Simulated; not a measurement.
# NiCr2S4Al, r2SCAN: a self-consistent calculation at fixed positions

Program: an electronic-structure code (development build), plane waves with its own PAW datasets. The cell is a crystal's, with a point defect. It was generated, and needn't be a real material.

## Input

Lengths are in Å, energies in eV and positions fractional. Keys for the starting density, mixing and convergence are left out.

```yaml
crystal:
  lattice:
    - [0.108819, 3.492945, -0.072837]
    - [6.03791, 0.189001, 0.073852]
    - [-2.930033, 1.773826, -5.771447]
  atoms:
    - { symbol: Ni, position: [0.514878, 0.492839, 0.001245] }
    - { symbol: Cr, position: [0.239554, 0.767738, 0.513285] }
    - { symbol: Cr, position: [0.75144, 0.215775, 0.47759] }
    - { symbol: S, position: [0.852416, 0.481189, 0.268611] }
    - { symbol: S, position: [0.139672, 0.52392, 0.74293] }
    - { symbol: S, position: [0.36575, 0.936393, 0.244122] }
    - { symbol: S, position: [0.59841, 0.053284, 0.76292] }
    - { symbol: Al, position: [0.006683, 0.022629, 0.040999] }
kpoints:
  mp_grid: { grid: [6, 4, 3], shift: [0.0, 0.0, 0.0] }
magnetization:
  spin_polarized: false
scf:
  occupations: { method: methfessel_paxton, width: 0.0112 }
  lower_state_search: "off"
hamiltonian:
  pseudopotentials: { kind: paw }
  xc: r2scan
basis:
  ecutwfc: 500
```

## Result

- Free energy: -16776.3414 eV per cell, -2097.0427 eV per atom (its zero depends on the PAW datasets)
- Energy extrapolated to zero smearing: -16776.3414 eV per cell
- Valence electrons: 73
- k-points at the start of the run: 38
- Spin: not polarised

Electrons near each atom are the smooth valence density's integral over a sphere (radii in Å: Ni 1.38, Cr 1.40, S 1.32, Al 1.40). The spheres may overlap, only waves up to 11 Å⁻¹ are summed, and the values aren't ionic charges.

| Atom | Electrons |
|---|---|
| Ni 1 | 17.63 |
| Cr 2 | 13.41 |
| Cr 3 | 13.48 |
| S 4 | 5.53 |
| S 5 | 5.44 |
| S 6 | 5.69 |
| S 7 | 5.54 |
| Al 8 | 2.25 |

Long-wave Fourier components of the smooth valence density, as its integral over the cell times exp(-iG·r), in electrons:

| h k l | d, Å | Re | Im |
|---|---|---|---|
| 0 0 1 | 5.694 | -6.42 | -1.27 |
| 0 1 -1 | 5.347 | -16.6 | -0.78 |
| 0 1 0 | 5.311 | -11.3 | -0.37 |
| 1 0 1 | 3.373 | -11.9 | 0.83 |
| 1 0 0 | 3.294 | -13.5 | 0.91 |
| 0 1 -2 | 3.224 | -14.9 | -0.71 |
| 0 1 1 | 3.201 | -16.8 | -1.18 |
| 1 1 0 | 3.103 | 28.0 | 0.33 |
| 0 2 -1 | 3.015 | 27.3 | 2.45 |
| 1 -1 1 | 2.939 | 26.9 | -2.09 |
| 0 0 2 | 2.847 | 21.7 | 1.21 |
| 1 1 1 | 2.764 | -11.6 | -3.26 |
| 1 1 -1 | 2.686 | 3.12 | -0.57 |
| 0 2 -2 | 2.673 | -11.4 | 0.16 |

This state isn't known to be the ground state.
